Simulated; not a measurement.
# Sn3Rh3Tm3, PBE: a self-consistent calculation at fixed positions

Program: an electronic-structure code (development build), plane waves with its own PAW datasets. The cell matches entry 7222604 of the Crystallography Open Database, at 0.973 times its volume per atom.

## Input

Lengths are in Å, energies in eV and positions fractional. Keys for the starting density, mixing and convergence are left out.

```yaml
crystal:
  lattice:
    - [3.734295, 6.467985, 0.0]
    - [-3.734295, 6.467985, 0.0]
    - [0.0, 0.0, 3.656507]
  atoms:
    - { symbol: Sn, position: [0.7349, 0.2651, 0.5] }
    - { symbol: Sn, position: [0.2651, 0.0, 0.5] }
    - { symbol: Sn, position: [0.0, 0.7349, 0.5] }
    - { symbol: Rh, position: [0.3333, 0.3334, 0.5] }
    - { symbol: Rh, position: [0.6667, 0.6666, 0.5] }
    - { symbol: Tm, position: [0.40225, 0.59775, 0.0] }
    - { symbol: Tm, position: [0.59775, 0.0, 0.0] }
    - { symbol: Tm, position: [0.0, 0.40225, 0.0] }
    - { symbol: Rh, position: [0.0, 0.0, 0.0] }
kpoints:
  mp_grid: { grid: [3, 3, 5], shift: [0.0, 0.0, 0.5] }
magnetization:
  spin_polarized: false
scf:
  occupations: { method: fermi_dirac }
  lower_state_search: "off"
hamiltonian:
  pseudopotentials: { kind: paw }
  xc: pbe
basis:
  ecutwfc: 420
```

## Result

- Free energy: -76021.9106 eV per cell, -8446.8790 eV per atom (its zero depends on the PAW datasets)
- Energy extrapolated to zero smearing: -76021.3358 eV per cell
- Valence electrons: 162
- k-points at the start of the run: 12
- Spin: not polarised

Electrons near each atom are the smooth valence density's integral over a sphere (radii in Å: Sn 1.40, Rh 1.40, Tm 1.40). The spheres may overlap, only waves up to 11 Å⁻¹ are summed, and the values aren't ionic charges.

| Atom | Electrons |
|---|---|
| Sn 1 | 12.49 |
| Sn 2 | 12.49 |
| Sn 3 | 12.49 |
| Rh 4 | 16.36 |
| Rh 5 | 16.36 |
| Tm 6 | 21.03 |
| Tm 7 | 21.03 |
| Tm 8 | 21.03 |
| Rh 9 | 16.50 |

Long-wave Fourier components of the smooth valence density, as its integral over the cell times exp(-iG·r), in electrons:

| h k l | d, Å | Re | Im |
|---|---|---|---|
| 0 1 0 | 6.468 | -3.34 | 0.00 |
| 1 0 0 | 6.468 | -3.33 | 0.00 |
| 1 1 0 | 6.468 | -3.33 | 0.00 |
| 1 2 0 | 3.734 | 3.52 | 16.0 |
| 1 -1 0 | 3.734 | 3.52 | 16.0 |
| 2 1 0 | 3.734 | 3.52 | -16.0 |
| 0 0 1 | 3.656 | 11.5 | 0.00 |
| 0 2 0 | 3.234 | 19.1 | 0.00 |
| 2 0 0 | 3.234 | 19.1 | 0.00 |
| 2 2 0 | 3.234 | 19.1 | 0.00 |
| 0 1 1 | 3.183 | 5.34 | 0.00 |
| 0 1 -1 | 3.183 | 5.34 | 0.00 |
| 1 0 1 | 3.183 | 5.33 | 0.00 |
| 1 0 -1 | 3.183 | 5.33 | 0.00 |

This state isn't known to be the ground state.
